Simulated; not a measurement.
# GeCs2F6, a composed functional: a self-consistent calculation at fixed positions

Program: an electronic-structure code (development build), plane waves with its own PAW datasets. The cell is strained, with displaced atoms. It was generated, and needn't be a real material.

## Input

Lengths are in Å, energies in eV and positions fractional. Keys for the starting density, mixing and convergence are left out.

```yaml
crystal:
  lattice:
    - [0.005368, 4.512151, 4.509438]
    - [4.511729, 0.004884, 4.509922]
    - [4.512704, 4.513611, 0.003909]
  atoms:
    - { symbol: Ge, position: [0.021868, 0.01403, 0.957572] }
    - { symbol: Cs, position: [0.282599, 0.205446, 0.236319] }
    - { symbol: Cs, position: [0.775197, 0.724437, 0.76135] }
    - { symbol: F, position: [0.798885, 0.200195, 0.212442] }
    - { symbol: F, position: [0.170746, 0.83718, 0.206395] }
    - { symbol: F, position: [0.191753, 0.807418, 0.784434] }
    - { symbol: F, position: [0.801837, 0.1926, 0.819992] }
    - { symbol: F, position: [0.22445, 0.154496, 0.832976] }
    - { symbol: F, position: [0.790637, 0.789191, 0.204566] }
kpoints:
  mp_grid: { grid: [4, 4, 4], shift: [0.0, 0.0, 0.5] }
magnetization:
  spin_polarized: false
scf:
  occupations: { method: fermi_dirac }
  lower_state_search: "off"
hamiltonian:
  pseudopotentials: { kind: paw }
  xc: { exchange: r2scan, correlation: pbesol }
basis:
  ecutwfc: 500
```

## Result

- Free energy: -20575.8918 eV per cell, -2286.2102 eV per atom (its zero depends on the PAW datasets)
- Energy extrapolated to zero smearing: -20575.8918 eV per cell
- Valence electrons: 74
- k-points at the start of the run: 32
- Spin: not polarised

Electrons near each atom are the smooth valence density's integral over a sphere (radii in Å: Ge 1.40, Cs 1.40, F 0.96). The spheres may overlap, only waves up to 11 Å⁻¹ are summed, and the values aren't ionic charges.

| Atom | Electrons |
|---|---|
| Ge 1 | 16.28 |
| Cs 2 | 6.71 |
| Cs 3 | 6.70 |
| F 4 | 6.75 |
| F 5 | 6.80 |
| F 6 | 6.83 |
| F 7 | 6.90 |
| F 8 | 6.95 |
| F 9 | 6.73 |

Long-wave Fourier components of the smooth valence density, as its integral over the cell times exp(-iG·r), in electrons:

| h k l | d, Å | Re | Im |
|---|---|---|---|
| 1 1 1 | 5.212 | 20.2 | 0.08 |
| 0 0 1 | 5.206 | 24.8 | 1.76 |
| 0 1 0 | 5.205 | 27.7 | -0.47 |
| 1 0 0 | 5.204 | 23.6 | -0.92 |
| 1 0 1 | 4.510 | 16.6 | 1.64 |
| 0 1 1 | 4.510 | 15.2 | -1.74 |
| 1 1 0 | 4.508 | 15.6 | -4.22 |
| 1 1 2 | 3.191 | 7.94 | 3.35 |
| 1 2 1 | 3.190 | 8.58 | -2.39 |
| 2 1 1 | 3.190 | 8.73 | -0.93 |
| 0 1 -1 | 3.187 | 11.8 | -4.47 |
| 1 -1 0 | 3.187 | 10.5 | -7.38 |
| 1 0 -1 | 3.187 | 7.70 | -3.97 |
| 2 1 2 | 2.721 | 1.92 | 2.24 |

This state isn't known to be the ground state.
